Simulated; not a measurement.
# AuN2Cu2, PBE: a self-consistent calculation at fixed positions

Program: an electronic-structure code (development build), plane waves with its own PAW datasets. The cell is a known structure type with other elements put in, at an estimated volume. It was generated, and needn't be a real material.

## Input

Lengths are in Å, energies in eV and positions fractional. Keys for the starting density, mixing and convergence are left out.

```yaml
crystal:
  lattice:
    - [0.0, 3.33792, 0.0]
    - [3.33792, 0.0, 0.0]
    - [1.66896, 1.66896, -5.578217]
  atoms:
    - { symbol: Au, position: [0.0, 0.0, 0.0] }
    - { symbol: "N", position: [0.25, 0.75, 0.5] }
    - { symbol: "N", position: [0.75, 0.25, 0.5] }
    - { symbol: Cu, position: [0.344, 0.344, 0.312] }
    - { symbol: Cu, position: [0.656, 0.656, 0.688] }
kpoints:
  mp_grid: { grid: [6, 6, 3], shift: [0.5, 0.5, 0.0] }
magnetization:
  spin_polarized: false
scf:
  occupations: { method: fermi_dirac, width: 0.1471 }
  lower_state_search: "off"
hamiltonian:
  pseudopotentials: { kind: paw }
  xc: pbe
basis:
  ecutwfc: 420
```

## Result

- Free energy: -27161.9025 eV per cell, -5432.3805 eV per atom (its zero depends on the PAW datasets)
- Energy extrapolated to zero smearing: -27161.8138 eV per cell
- Valence electrons: 67
- k-points at the start of the run: 33
- Spin: not polarised

Electrons near each atom are the smooth valence density's integral over a sphere (radii in Å: Au 1.40, N 1.02, Cu 1.40). The spheres may overlap, only waves up to 11 Å⁻¹ are summed, and the values aren't ionic charges.

| Atom | Electrons |
|---|---|
| Au 1 | 17.63 |
| N 2 | 4.67 |
| N 3 | 4.67 |
| Cu 4 | 19.18 |
| Cu 5 | 19.18 |

Long-wave Fourier components of the smooth valence density, as its integral over the cell times exp(-iG·r), in electrons:

| h k l | d, Å | Re | Im |
|---|---|---|---|
| 0 0 1 | 5.578 | -5.71 | 0.00 |
| 0 1 0 | 3.198 | -4.20 | 0.00 |
| 0 1 1 | 3.198 | -4.20 | 0.00 |
| 1 0 0 | 3.198 | -4.20 | 0.00 |
| 1 0 1 | 3.198 | -4.20 | 0.00 |
| 0 0 2 | 2.789 | -2.75 | 0.00 |
| 0 1 2 | 2.484 | 35.4 | 0.00 |
| 0 1 -1 | 2.484 | 35.4 | 0.00 |
| 1 0 2 | 2.484 | 35.4 | 0.00 |
| 1 0 -1 | 2.484 | 35.4 | 0.00 |
| 1 1 1 | 2.360 | 29.3 | 0.00 |
| 1 -1 0 | 2.360 | 29.3 | 0.00 |
| 1 1 0 | 2.174 | 3.49 | 0.00 |
| 1 1 2 | 2.174 | 3.49 | 0.00 |

This state isn't known to be the ground state.
